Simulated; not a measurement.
# Co2N5H4PtMn3, PBE: a self-consistent calculation at fixed positions

Program: an electronic-structure code (development build), plane waves with its own PAW datasets. The cell is a stack of two films. It was generated, and needn't be a real material.

## Input

Lengths are in Å, energies in eV and positions fractional. Keys for the starting density, mixing and convergence are left out.

```yaml
crystal:
  lattice:
    - [3.669973, 0.002784, 0.000278]
    - [0.003358, 4.428669, 0.001031]
    - [0.000776, 0.002387, 10.24865]
  atoms:
    - { symbol: Co, position: [0.451799, 0.495101, 0.041388] }
    - { symbol: Co, position: [0.928881, 0.487591, 0.314959] }
    - { symbol: "N", position: [0.917089, 0.715896, 0.13239] }
    - { symbol: "N", position: [0.417475, 0.709236, 0.403336] }
    - { symbol: "N", position: [0.42531, 0.259672, 0.227261] }
    - { symbol: "N", position: [0.936181, 0.267546, 0.498249] }
    - { symbol: H, position: [0.92608, 0.908739, 0.136281] }
    - { symbol: H, position: [0.426104, 0.922432, 0.406618] }
    - { symbol: H, position: [0.424589, 0.06273, 0.228957] }
    - { symbol: H, position: [0.909895, 0.060188, 0.491327] }
    - { symbol: Pt, position: [0.896, 0.678362, 0.652852] }
    - { symbol: Mn, position: [0.405146, 0.678003, 0.856584] }
    - { symbol: Mn, position: [0.393267, 0.17344, 0.656345] }
    - { symbol: Mn, position: [0.897875, 0.184858, 0.855248] }
    - { symbol: "N", position: [0.387808, 0.180553, 0.856613] }
kpoints:
  mp_grid: { grid: [5, 4, 2], shift: [0.5, 0.5, 0.0] }
magnetization:
  spin_polarized: false
scf:
  occupations: { method: fermi_dirac }
  lower_state_search: "off"
hamiltonian:
  pseudopotentials: { kind: paw }
  xc: pbe
basis:
  ecutwfc: 420
```

## Result

- Free energy: -36441.6510 eV per cell, -2429.4434 eV per atom (its zero depends on the PAW datasets)
- Energy extrapolated to zero smearing: -36441.3341 eV per cell
- Valence electrons: 126
- k-points at the start of the run: 20
- Spin: not polarised

Electrons near each atom are the smooth valence density's integral over a sphere (radii in Å: Co 1.39, N 1.02, H 0.66, Pt 1.40, Mn 1.40). The spheres may overlap, only waves up to 11 Å⁻¹ are summed, and the values aren't ionic charges.

| Atom | Electrons |
|---|---|
| Co 1 | 16.54 |
| Co 2 | 16.29 |
| N 3 | 4.97 |
| N 4 | 4.79 |
| N 5 | 4.97 |
| N 6 | 4.90 |
| H 7 | 1.32 |
| H 8 | 1.12 |
| H 9 | 1.29 |
| H 10 | 1.16 |
| Pt 11 | 16.68 |
| Mn 12 | 14.57 |
| Mn 13 | 14.23 |
| Mn 14 | 15.06 |
| N 15 | 4.97 |

Long-wave Fourier components of the smooth valence density, as its integral over the cell times exp(-iG·r), in electrons:

| h k l | d, Å | Re | Im |
|---|---|---|---|
| 0 0 1 | 10.249 | 6.48 | 19.7 |
| 0 0 2 | 5.124 | -13.1 | 5.36 |
| 0 1 0 | 4.429 | -28.2 | -3.82 |
| 0 1 1 | 4.066 | -4.98 | 17.2 |
| 0 1 -1 | 4.065 | -9.24 | -17.5 |
| 1 0 0 | 3.670 | -2.85 | 0.16 |
| 1 0 1 | 3.455 | -14.6 | -12.9 |
| 1 0 -1 | 3.455 | -22.4 | -0.31 |
| 0 0 3 | 3.416 | 12.3 | 7.89 |
| 0 1 2 | 3.352 | 0.98 | 0.30 |
| 0 1 -2 | 3.350 | -7.58 | 4.34 |
| 1 0 2 | 2.984 | -12.7 | 1.24 |
| 1 0 -2 | 2.983 | -11.4 | -9.21 |
| 1 1 0 | 2.828 | -3.07 | -1.96 |

This state isn't known to be the ground state.
